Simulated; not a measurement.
# Tl2Au2Zn2Se6, r2SCAN: a self-consistent calculation at fixed positions

Program: an electronic-structure code (development build), plane waves with its own PAW datasets. The cell is a known structure type with other elements put in, at an estimated volume. It was generated, and needn't be a real material.

## Input

Lengths are in Å, energies in eV and positions fractional. Keys for the starting density, mixing and convergence are left out.

```yaml
crystal:
  lattice:
    - [6.114724, 3.580662, 0.0]
    - [6.114724, -3.580662, 0.0]
    - [-1.934975, -3.580662, -7.187877]
  atoms:
    - { symbol: Tl, position: [0.0527, 0.28499, 0.76771] }
    - { symbol: Tl, position: [0.9473, 0.71501, 0.23229] }
    - { symbol: Au, position: [0.2386, 0.7614, 0.0] }
    - { symbol: Au, position: [0.7614, 0.2386, 0.0] }
    - { symbol: Zn, position: [0.3787, 0.0303, 0.3484] }
    - { symbol: Zn, position: [0.6213, 0.9697, 0.6516] }
    - { symbol: Se, position: [0.42261, 0.2355, 0.18711] }
    - { symbol: Se, position: [0.57739, 0.7645, 0.81289] }
    - { symbol: Se, position: [0.99352, 0.80697, 0.67271] }
    - { symbol: Se, position: [0.52032, 0.67919, 0.32729] }
    - { symbol: Se, position: [0.00648, 0.19303, 0.32729] }
    - { symbol: Se, position: [0.47968, 0.32081, 0.67271] }
kpoints:
  mp_grid: { grid: [4, 3, 3], shift: [0.0, 0.0, 0.5] }
magnetization:
  spin_polarized: false
scf:
  occupations: { method: fermi_dirac }
  lower_state_search: "off"
hamiltonian:
  pseudopotentials: { kind: paw }
  xc: r2scan
basis:
  ecutwfc: 500
```

## Result

- Free energy: -88763.7155 eV per cell, -7396.9763 eV per atom (its zero depends on the PAW datasets)
- Energy extrapolated to zero smearing: -88763.5168 eV per cell
- Valence electrons: 184
- k-points at the start of the run: 19
- Spin: not polarised

Electrons near each atom are the smooth valence density's integral over a sphere (radii in Å: Tl 1.40, Au 1.40, Zn 1.40, Se 1.40). The spheres may overlap, only waves up to 11 Å⁻¹ are summed, and the values aren't ionic charges.

| Atom | Electrons |
|---|---|
| Tl 1 | 11.13 |
| Tl 2 | 11.13 |
| Au 3 | 17.85 |
| Au 4 | 17.85 |
| Zn 5 | 12.02 |
| Zn 6 | 12.02 |
| Se 7 | 14.99 |
| Se 8 | 14.99 |
| Se 9 | 15.07 |
| Se 10 | 15.07 |
| Se 11 | 15.07 |
| Se 12 | 15.07 |

Long-wave Fourier components of the smooth valence density, as its integral over the cell times exp(-iG·r), in electrons:

| h k l | d, Å | Re | Im |
|---|---|---|---|
| 0 0 1 | 7.188 | 8.08 | 0.00 |
| 0 1 0 | 5.929 | 19.0 | 0.00 |
| 1 0 -1 | 5.929 | 19.0 | 0.00 |
| 1 1 0 | 5.904 | 6.18 | 0.00 |
| 0 1 1 | 5.378 | -17.9 | 0.00 |
| 1 0 0 | 5.378 | -17.9 | 0.00 |
| 1 1 -1 | 5.286 | 44.0 | 0.00 |
| 1 1 1 | 4.073 | 7.81 | 0.00 |
| 0 1 -1 | 4.048 | 2.51 | 0.00 |
| 1 0 -2 | 4.048 | 2.51 | 0.00 |
| 0 0 2 | 3.594 | -39.1 | 0.00 |
| 1 -1 -1 | 3.581 | -15.7 | 0.00 |
| 0 1 2 | 3.549 | -10.6 | 0.00 |
| 1 0 1 | 3.549 | -10.6 | 0.00 |

This state isn't known to be the ground state.
